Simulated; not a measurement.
# Ga4Sr4SbSn3, r2SCAN: a self-consistent calculation at fixed positions

Program: an electronic-structure code (development build), plane waves with its own PAW datasets. The cell is a crystal's, with a point defect. It was generated, and needn't be a real material.

## Input

Lengths are in Å, energies in eV and positions fractional. Keys for the starting density, mixing and convergence are left out.

```yaml
crystal:
  lattice:
    - [4.619385, 0.087125, -0.027124]
    - [-2.23424, 3.89582, 0.051596]
    - [-0.111215, 0.180072, 18.454971]
  atoms:
    - { symbol: Ga, position: [0.334339, 0.677003, 0.160699] }
    - { symbol: Ga, position: [0.653139, 0.338135, 0.662885] }
    - { symbol: Ga, position: [0.337554, 0.663724, 0.340262] }
    - { symbol: Ga, position: [0.673127, 0.332177, 0.838585] }
    - { symbol: Sr, position: [0.989082, 0.995615, 0.00208] }
    - { symbol: Sr, position: [0.993424, 0.993203, 0.499501] }
    - { symbol: Sb, position: [0.331221, 0.664612, 0.612432] }
    - { symbol: Sn, position: [0.666428, 0.332269, 0.113592] }
    - { symbol: Sn, position: [0.339777, 0.667695, 0.883124] }
    - { symbol: Sn, position: [0.678671, 0.347031, 0.384084] }
    - { symbol: Sr, position: [0.002191, 0.008509, 0.249431] }
    - { symbol: Sr, position: [0.996033, 0.98313, 0.751749] }
kpoints:
  mp_grid: { grid: [5, 5, 1], shift: [0.0, 0.5, 0.0] }
magnetization:
  spin_polarized: false
scf:
  occupations: { method: fermi_dirac }
  lower_state_search: "off"
hamiltonian:
  pseudopotentials: { kind: paw }
  xc: r2scan
basis:
  ecutwfc: 500
```

## Result

- Free energy: -54004.1034 eV per cell, -4500.3420 eV per atom (its zero depends on the PAW datasets)
- Energy extrapolated to zero smearing: -54004.0445 eV per cell
- Valence electrons: 149
- k-points at the start of the run: 13
- Spin: not polarised

Electrons near each atom are the smooth valence density's integral over a sphere (radii in Å: Ga 1.40, Sr 1.40, Sb 1.40, Sn 1.40). The spheres may overlap, only waves up to 11 Å⁻¹ are summed, and the values aren't ionic charges.

| Atom | Electrons |
|---|---|
| Ga 1 | 11.98 |
| Ga 2 | 11.98 |
| Ga 3 | 11.98 |
| Ga 4 | 12.01 |
| Sr 5 | 7.99 |
| Sr 6 | 7.99 |
| Sb 7 | 13.20 |
| Sn 8 | 12.35 |
| Sn 9 | 12.34 |
| Sn 10 | 12.35 |
| Sr 11 | 8.12 |
| Sr 12 | 8.11 |

Long-wave Fourier components of the smooth valence density, as its integral over the cell times exp(-iG·r), in electrons:

| h k l | d, Å | Re | Im |
|---|---|---|---|
| 0 0 1 | 18.451 | -0.68 | 0.61 |
| 0 0 2 | 9.226 | -14.9 | -0.65 |
| 0 0 3 | 6.150 | -0.31 | -0.47 |
| 0 0 4 | 4.613 | -42.2 | -2.12 |
| 1 0 0 | 4.051 | -17.4 | 0.47 |
| 1 0 -1 | 3.957 | 7.03 | 2.35 |
| 1 0 1 | 3.956 | -6.65 | 0.22 |
| 0 1 0 | 3.937 | -17.8 | 2.17 |
| 1 -1 0 | 3.918 | -16.4 | 0.44 |
| 0 1 1 | 3.866 | 8.27 | -1.75 |
| 1 -1 -1 | 3.848 | -8.63 | -0.70 |
| 0 1 -1 | 3.835 | -4.94 | -0.56 |
| 1 -1 1 | 3.817 | 7.22 | 0.03 |
| 1 0 -2 | 3.710 | 8.55 | -1.01 |

This state isn't known to be the ground state.
